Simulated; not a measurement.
# Te4Sb2Ag2, r2SCAN: a self-consistent calculation at fixed positions

Program: an electronic-structure code (development build), plane waves with its own PAW datasets. The cell is a known structure type with other elements put in, at an estimated volume, with no exact symmetry. It was generated, and needn't be a real material.

## Input

Lengths are in Å, energies in eV and positions fractional. Keys for the starting density, mixing and convergence are left out.

```yaml
crystal:
  lattice:
    - [4.37731594, -0.04416365, -6.08690352]
    - [0.00101475, 4.36892922, 0.03194555]
    - [4.40985008, 0.04619315, 6.10990885]
  atoms:
    - { symbol: Te, position: [0.001412, 0.996377, 0.007396] }
    - { symbol: Te, position: [0.503202, 0.996588, 0.498767] }
    - { symbol: Te, position: [0.998262, 0.504144, 0.496102] }
    - { symbol: Te, position: [0.49845, 0.502308, 0.002717] }
    - { symbol: Sb, position: [0.245756, 0.008641, 0.751024] }
    - { symbol: Sb, position: [0.754881, 0.991109, 0.255856] }
    - { symbol: Ag, position: [0.247023, 0.500065, 0.251027] }
    - { symbol: Ag, position: [0.753657, 0.490453, 0.754478] }
kpoints:
  mp_grid: { grid: [3, 4, 3], shift: [0.5, 0.5, 0.5] }
magnetization:
  spin_polarized: false
scf:
  occupations: { method: fermi_dirac }
  lower_state_search: "off"
hamiltonian:
  pseudopotentials: { kind: paw }
  xc: r2scan
basis:
  ecutwfc: 500
```

## Result

- Free energy: -56185.6382 eV per cell, -7023.2048 eV per atom (its zero depends on the PAW datasets)
- Energy extrapolated to zero smearing: -56185.5563 eV per cell
- Valence electrons: 132
- k-points at the start of the run: 18
- Spin: not polarised

Electrons near each atom are the smooth valence density's integral over a sphere (radii in Å: Te 1.40, Sb 1.40, Ag 1.40). The spheres may overlap, only waves up to 11 Å⁻¹ are summed, and the values aren't ionic charges.

| Atom | Electrons |
|---|---|
| Te 1 | 14.05 |
| Te 2 | 14.04 |
| Te 3 | 14.05 |
| Te 4 | 14.03 |
| Sb 5 | 12.90 |
| Sb 6 | 12.93 |
| Ag 7 | 17.89 |
| Ag 8 | 17.87 |

Long-wave Fourier components of the smooth valence density, as the integral over the cell of the density times exp(-iG·r), in electrons:

| h k l | d, Å | Re | Im |
|---|---|---|---|
| 0 0 1 | 7.147 | -0.03 | -1.36 |
| 1 0 0 | 7.112 | 1.48 | 0.17 |
| 1 0 -1 | 6.098 | 8.65 | -0.03 |
| 1 0 1 | 4.394 | -8.41 | -1.09 |
| 0 1 0 | 4.369 | -8.39 | 0.12 |
| 0 1 1 | 3.742 | 1.38 | -0.26 |
| 1 -1 0 | 3.736 | 0.25 | 0.02 |
| 0 1 -1 | 3.713 | -2.65 | -0.06 |
| 1 1 0 | 3.709 | -0.27 | 0.26 |
| 1 0 -2 | 3.697 | 0.03 | 0.42 |
| 2 0 -1 | 3.682 | 0.03 | 1.26 |
| 1 -1 -1 | 3.576 | -5.21 | 0.24 |
| 0 0 2 | 3.574 | -5.27 | 1.17 |
| 2 0 0 | 3.556 | -5.23 | 0.02 |

This state isn't known to be the ground state.
